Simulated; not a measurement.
# O6Li2I2SrPb3, a composed functional: a self-consistent calculation at fixed positions

Program: an electronic-structure code (development build), plane waves with its own PAW datasets. The cell is a stack of two films. It was generated, and needn't be a real material.

## Input

Lengths are in Å, energies in eV and positions fractional. Keys for the starting density, mixing and convergence are left out.

```yaml
crystal:
  lattice:
    - [5.188554, -0.022288, -0.020703]
    - [-0.022966, 5.124207, 0.006909]
    - [-0.041561, 0.01346, 9.912046]
  atoms:
    - { symbol: O, position: [0.357235, 0.906105, 0.300459] }
    - { symbol: O, position: [0.83782, 0.682383, 0.429107] }
    - { symbol: O, position: [0.362139, 0.437851, 0.380999] }
    - { symbol: O, position: [0.864685, 0.323136, 0.208186] }
    - { symbol: O, position: [0.387771, 0.535012, 0.078965] }
    - { symbol: O, position: [0.872944, 0.83142, 0.124199] }
    - { symbol: Li, position: [0.110982, 0.61289, 0.24908] }
    - { symbol: Li, position: [0.60924, 0.632004, 0.241791] }
    - { symbol: I, position: [0.723714, 0.122687, 0.086139] }
    - { symbol: I, position: [0.170503, 0.106677, 0.414597] }
    - { symbol: Sr, position: [0.293819, 0.980507, 0.846772] }
    - { symbol: Pb, position: [0.7862, 0.495647, 0.835302] }
    - { symbol: Pb, position: [0.299364, 0.484135, 0.614511] }
    - { symbol: Pb, position: [0.77426, 0.980539, 0.617247] }
kpoints:
  mp_grid: { grid: [4, 4, 2], shift: [0.5, 0.5, 0.0] }
magnetization:
  spin_polarized: false
scf:
  occupations: { method: fermi_dirac }
  lower_state_search: "off"
hamiltonian:
  pseudopotentials: { kind: paw }
  xc: { exchange: rpw86, correlation: none }
basis:
  ecutwfc: 420
```

## Result

- Free energy: -57854.8802 eV per cell, -4132.4914 eV per atom (its zero depends on the PAW datasets)
- Energy extrapolated to zero smearing: -57854.7827 eV per cell
- Valence electrons: 128
- k-points at the start of the run: 16
- Spin: not polarised

Electrons near each atom are the smooth valence density's integral over a sphere (radii in Å: O 0.95, Li 1.40, I 1.40, Sr 1.40, Pb 1.40). The spheres may overlap, only waves up to 11 Å⁻¹ are summed, and the values aren't ionic charges.

| Atom | Electrons |
|---|---|
| O 1 | 5.72 |
| O 2 | 5.43 |
| O 3 | 5.63 |
| O 4 | 5.82 |
| O 5 | 5.40 |
| O 6 | 5.84 |
| Li 7 | 3.36 |
| Li 8 | 3.40 |
| I 9 | 16.11 |
| I 10 | 15.47 |
| Sr 11 | 8.01 |
| Pb 12 | 12.02 |
| Pb 13 | 12.03 |
| Pb 14 | 12.02 |

Long-wave Fourier components of the smooth valence density, as its integral over the cell times exp(-iG·r), in electrons:

| h k l | d, Å | Re | Im |
|---|---|---|---|
| 0 0 1 | 9.912 | -8.06 | -10.9 |
| 1 0 0 | 5.188 | 2.23 | 6.33 |
| 0 1 0 | 5.124 | 5.02 | -6.61 |
| 0 0 2 | 4.956 | 0.65 | -5.56 |
| 1 0 -1 | 4.612 | -2.07 | 25.2 |
| 1 0 1 | 4.581 | -7.87 | 20.5 |
| 0 1 1 | 4.557 | -4.81 | -8.16 |
| 0 1 -1 | 4.547 | 1.81 | 5.56 |
| 1 -1 0 | 3.662 | 8.29 | 6.14 |
| 1 1 0 | 3.630 | 4.92 | 4.32 |
| 1 0 -2 | 3.598 | -21.5 | -4.89 |
| 1 0 2 | 3.569 | 21.7 | 1.88 |
| 0 1 2 | 3.567 | 6.21 | -7.93 |
| 0 1 -2 | 3.558 | 8.31 | -2.26 |

This state isn't known to be the ground state.
